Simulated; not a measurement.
# P2Cu3K3, PBE: a self-consistent calculation at fixed positions

Program: an electronic-structure code (development build), plane waves with its own PAW datasets. The cell is strained, with displaced atoms. It was generated, and needn't be a real material.

## Input

Lengths are in Å, energies in eV and positions fractional. Keys for the starting density, mixing and convergence are left out.

```yaml
crystal:
  lattice:
    - [2.871371, 4.934332, -0.090407]
    - [-2.913435, 4.958618, -0.039418]
    - [-0.045199, -3.384704, 6.876227]
  atoms:
    - { symbol: P, position: [0.743343, 0.736062, 0.236348] }
    - { symbol: P, position: [0.236413, 0.275618, 0.766403] }
    - { symbol: Cu, position: [0.508378, 0.492324, 0.006095] }
    - { symbol: Cu, position: [0.996039, 0.500532, 0.999084] }
    - { symbol: Cu, position: [0.514541, 0.996131, 0.997793] }
    - { symbol: K, position: [0.49533, 0.499983, 0.497822] }
    - { symbol: K, position: [0.088083, 0.094168, 0.275667] }
    - { symbol: K, position: [0.887718, 0.93525, 0.72432] }
kpoints:
  mp_grid: { grid: [4, 4, 3], shift: [0.5, 0.5, 0.0] }
magnetization:
  spin_polarized: false
scf:
  occupations: { method: fermi_dirac }
  lower_state_search: "off"
hamiltonian:
  pseudopotentials: { kind: paw }
  xc: pbe
basis:
  ecutwfc: 420
```

## Result

- Free energy: -26002.8486 eV per cell, -3250.3561 eV per atom (its zero depends on the PAW datasets)
- Energy extrapolated to zero smearing: -26002.8483 eV per cell
- Valence electrons: 94
- k-points at the start of the run: 24
- Spin: not polarised

Electrons near each atom are the smooth valence density's integral over a sphere (radii in Å: P 1.39, Cu 1.40, K 1.40). The spheres may overlap, only waves up to 11 Å⁻¹ are summed, and the values aren't ionic charges.

| Atom | Electrons |
|---|---|
| P 1 | 4.58 |
| P 2 | 4.55 |
| Cu 3 | 18.59 |
| Cu 4 | 18.50 |
| Cu 5 | 18.42 |
| K 6 | 7.81 |
| K 7 | 7.87 |
| K 8 | 7.86 |

Long-wave Fourier components of the smooth valence density, as its integral over the cell times exp(-iG·r), in electrons:

| h k l | d, Å | Re | Im |
|---|---|---|---|
| 0 0 1 | 6.830 | 44.4 | -0.45 |
| 0 1 0 | 4.871 | -12.7 | -1.43 |
| 1 1 -1 | 4.836 | -12.4 | 1.39 |
| 1 0 0 | 4.803 | -12.4 | 3.51 |
| 1 0 -1 | 4.525 | -10.7 | 2.41 |
| 0 1 -1 | 4.498 | -12.4 | -1.44 |
| 1 1 0 | 4.409 | -11.0 | 0.61 |
| 1 1 -2 | 3.605 | -12.8 | 2.84 |
| 0 1 1 | 3.586 | -12.0 | 0.91 |
| 1 0 1 | 3.519 | -13.0 | 3.01 |
| 0 0 2 | 3.415 | 36.2 | -0.34 |
| 1 0 -2 | 3.208 | -31.1 | 0.76 |
| 0 1 -2 | 3.169 | -30.6 | -0.57 |
| 1 1 1 | 3.116 | -30.7 | -0.33 |

This state isn't known to be the ground state.
